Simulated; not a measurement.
# HfLa3, PBE: a self-consistent calculation at fixed positions

Program: an electronic-structure code (development build), plane waves with its own PAW datasets. The cell is a known structure type with other elements put in, at an estimated volume. It was generated, and needn't be a real material.

## Input

Lengths are in Å, energies in eV and positions fractional. Keys for the starting density, mixing and convergence are left out.

```yaml
crystal:
  lattice:
    - [4.963974, 0.0, 0.0]
    - [0.0, 4.963974, 0.0]
    - [0.0, 0.0, 4.963974]
  atoms:
    - { symbol: Hf, position: [0.0, 0.0, 0.0] }
    - { symbol: La, position: [0.0, 0.5, 0.5] }
    - { symbol: La, position: [0.5, 0.0, 0.5] }
    - { symbol: La, position: [0.5, 0.5, 0.0] }
kpoints:
  mp_grid: { grid: [4, 4, 4], shift: [0.5, 0.5, 0.5] }
magnetization:
  spin_polarized: false
scf:
  occupations: { method: methfessel_paxton, width: 0.0342 }
  lower_state_search: "off"
hamiltonian:
  pseudopotentials: { kind: paw }
  xc: pbe
basis:
  ecutwfc: 420
```

## Result

- Free energy: -34470.7663 eV per cell, -8617.6916 eV per atom (its zero depends on the PAW datasets)
- Energy extrapolated to zero smearing: -34470.7651 eV per cell
- Valence electrons: 59
- k-points at the start of the run: 4
- Spin: not polarised

Electrons near each atom are the smooth valence density's integral over a sphere (radii in Å: Hf 1.40, La 1.40). The spheres may overlap, only waves up to 11 Å⁻¹ are summed, and the values aren't ionic charges.

| Atom | Electrons |
|---|---|
| Hf 1 | 23.82 |
| La 2 | 8.37 |
| La 3 | 8.37 |
| La 4 | 8.37 |

Long-wave Fourier components of the smooth valence density, as its integral over the cell times exp(-iG·r), in electrons:

| h k l | d, Å | Re | Im |
|---|---|---|---|
| 0 0 1 | 4.964 | 14.7 | 0.00 |
| 0 1 0 | 4.964 | 14.7 | 0.00 |
| 1 0 0 | 4.964 | 14.7 | 0.00 |
| 0 1 1 | 3.510 | 13.9 | 0.00 |
| 0 1 -1 | 3.510 | 13.9 | 0.00 |
| 1 0 1 | 3.510 | 13.9 | 0.00 |
| 1 0 -1 | 3.510 | 13.9 | 0.00 |
| 1 1 0 | 3.510 | 13.9 | 0.00 |
| 1 -1 0 | 3.510 | 13.9 | 0.00 |
| 1 1 1 | 2.866 | 27.7 | 0.00 |
| 1 1 -1 | 2.866 | 27.7 | 0.00 |
| 1 -1 1 | 2.866 | 27.7 | 0.00 |
| 1 -1 -1 | 2.866 | 27.7 | 0.00 |
| 0 0 2 | 2.482 | 23.1 | 0.00 |

This state isn't known to be the ground state.
